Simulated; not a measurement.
# Br6TeK2, a composed functional: a self-consistent calculation at fixed positions

Program: an electronic-structure code (development build), plane waves with its own PAW datasets. The cell is strained, with displaced atoms. It was generated, and needn't be a real material.

## Input

Lengths are in Å, energies in eV and positions fractional. Keys for the starting density, mixing and convergence are left out.

```yaml
crystal:
  lattice:
    - [0.015706, 5.433347, 5.458509]
    - [5.442486, -0.017072, 5.491287]
    - [5.418161, 5.441801, 0.007253]
  atoms:
    - { symbol: Br, position: [0.778327, 0.249521, 0.232427] }
    - { symbol: Br, position: [0.231271, 0.774257, 0.251228] }
    - { symbol: Br, position: [0.248048, 0.7402, 0.779257] }
    - { symbol: Br, position: [0.713339, 0.257392, 0.795098] }
    - { symbol: Br, position: [0.239446, 0.204378, 0.772977] }
    - { symbol: Br, position: [0.786893, 0.74005, 0.262588] }
    - { symbol: Te, position: [0.001122, 0.965951, 0.012269] }
    - { symbol: K, position: [0.25994, 0.240659, 0.244951] }
    - { symbol: K, position: [0.771721, 0.735635, 0.709135] }
kpoints:
  mp_grid: { grid: [3, 3, 3], shift: [0.5, 0.5, 0.5] }
magnetization:
  spin_polarized: false
scf:
  occupations: { method: gaussian, width: 0.0537 }
  lower_state_search: "off"
hamiltonian:
  pseudopotentials: { kind: paw }
  xc: { exchange: slater, correlation: pbe }
basis:
  ecutwfc: 420
```

## Result

- Free energy: -25652.0006 eV per cell, -2850.2223 eV per atom (its zero depends on the PAW datasets)
- Energy extrapolated to zero smearing: -25652.0006 eV per cell
- Valence electrons: 76
- k-points at the start of the run: 14
- Spin: not polarised

Electrons near each atom are the smooth valence density's integral over a sphere (radii in Å: Br 1.40, Te 1.40, K 1.40). The spheres may overlap, only waves up to 11 Å⁻¹ are summed, and the values aren't ionic charges.

| Atom | Electrons |
|---|---|
| Br 1 | 6.00 |
| Br 2 | 6.04 |
| Br 3 | 6.07 |
| Br 4 | 5.99 |
| Br 5 | 6.05 |
| Br 6 | 6.13 |
| Te 7 | 14.10 |
| K 8 | 7.76 |
| K 9 | 7.76 |

Long-wave Fourier components of the smooth valence density, as its integral over the cell times exp(-iG·r), in electrons:

| h k l | d, Å | Re | Im |
|---|---|---|---|
| 0 1 0 | 6.318 | 14.7 | 2.77 |
| 1 1 1 | 6.291 | 18.1 | 1.67 |
| 0 0 1 | 6.280 | 15.6 | -1.60 |
| 1 0 0 | 6.267 | 16.3 | -0.42 |
| 1 1 0 | 5.471 | 9.54 | 2.34 |
| 1 0 1 | 5.446 | 9.16 | -5.42 |
| 0 1 1 | 5.422 | 9.47 | -3.20 |
| 0 1 -1 | 3.869 | 14.7 | 0.19 |
| 1 2 1 | 3.865 | 14.4 | 3.95 |
| 2 1 1 | 3.851 | 15.3 | 0.15 |
| 1 -1 0 | 3.845 | 14.4 | -7.86 |
| 1 1 2 | 3.840 | 14.4 | 5.40 |
| 1 0 -1 | 3.837 | 14.1 | 0.51 |
| 1 2 0 | 3.307 | 6.68 | 3.35 |

This state isn't known to be the ground state.
